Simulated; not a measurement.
# As2Se2P2, r2SCAN0: a self-consistent calculation at fixed positions

Program: an electronic-structure code (development build), plane waves with its own PAW datasets. The cell is a known structure type with other elements put in, then strained and with its atoms displaced. It was generated, and needn't be a real material.

## Input

Lengths are in Å, energies in eV and positions fractional. Keys for the starting density, mixing and convergence are left out.

```yaml
crystal:
  lattice:
    - [3.968926, 0.054245, 0.056291]
    - [0.054245, 3.922084, 0.045008]
    - [0.118539, 0.09478, 8.122306]
  atoms:
    - { symbol: As, position: [0.009588, 0.995632, 0.004945] }
    - { symbol: As, position: [0.526144, 0.487735, 0.019971] }
    - { symbol: Se, position: [0.46397, 0.027054, 0.634414] }
    - { symbol: Se, position: [0.937234, 0.449415, 0.357531] }
    - { symbol: P, position: [0.509719, 0.001099, 0.301021] }
    - { symbol: P, position: [0.021792, 0.508375, 0.682824] }
kpoints:
  mp_grid: { grid: [3, 3, 1], shift: [0, 0, 0] }
magnetization:
  spin_polarized: false
scf:
  occupations: { method: fermi_dirac, width: 0.1136 }
hamiltonian:
  pseudopotentials: { kind: paw }
  xc: r2scan0
basis:
  ecutwfc: 500
```

## Result

The hybrid ran on the mesh above. Its free energy and density were then corrected to a 5×5×3 mesh, by adding the change that an r2SCAN run showed between the two meshes.

- Free energy: -22195.6892 eV per cell, -3699.2815 eV per atom (its zero depends on the PAW datasets)
- Valence electrons: 72
- k-points at the start of the run: 5
- Spin: not polarised

Electrons near each atom are the smooth valence density's integral over a sphere (radii in Å: As 1.40, Se 1.40, P 1.39). The spheres may overlap, only waves up to 11 Å⁻¹ are summed, and the values aren't ionic charges.

| Atom | Electrons |
|---|---|
| As 1 | 13.73 |
| As 2 | 13.74 |
| Se 3 | 14.82 |
| Se 4 | 14.84 |
| P 5 | 4.04 |
| P 6 | 3.98 |

Long-wave Fourier components of the smooth valence density, as its integral over the cell times exp(-iG·r), in electrons:

| h k l | d, Å | Re | Im |
|---|---|---|---|
| 0 0 1 | 8.118 | 5.46 | -2.83 |
| 0 0 2 | 4.059 | 14.8 | -4.26 |
| 1 0 0 | 3.967 | -0.54 | 3.01 |
| 0 1 0 | 3.920 | 0.49 | -6.46 |
| 1 0 1 | 3.604 | 7.04 | -12.0 |
| 0 1 1 | 3.562 | -2.02 | 17.6 |
| 1 0 -1 | 3.525 | -5.27 | 12.2 |
| 0 1 -1 | 3.499 | 1.18 | -11.4 |
| 1 0 2 | 2.878 | -6.47 | 19.9 |
| 0 1 2 | 2.852 | 2.38 | -15.8 |
| 1 1 0 | 2.827 | -1.96 | -8.18 |
| 1 0 -2 | 2.798 | 5.75 | -18.8 |
| 0 1 -2 | 2.789 | -0.27 | 16.5 |
| 1 -1 0 | 2.751 | -3.77 | -7.62 |

This state isn't known to be the ground state.
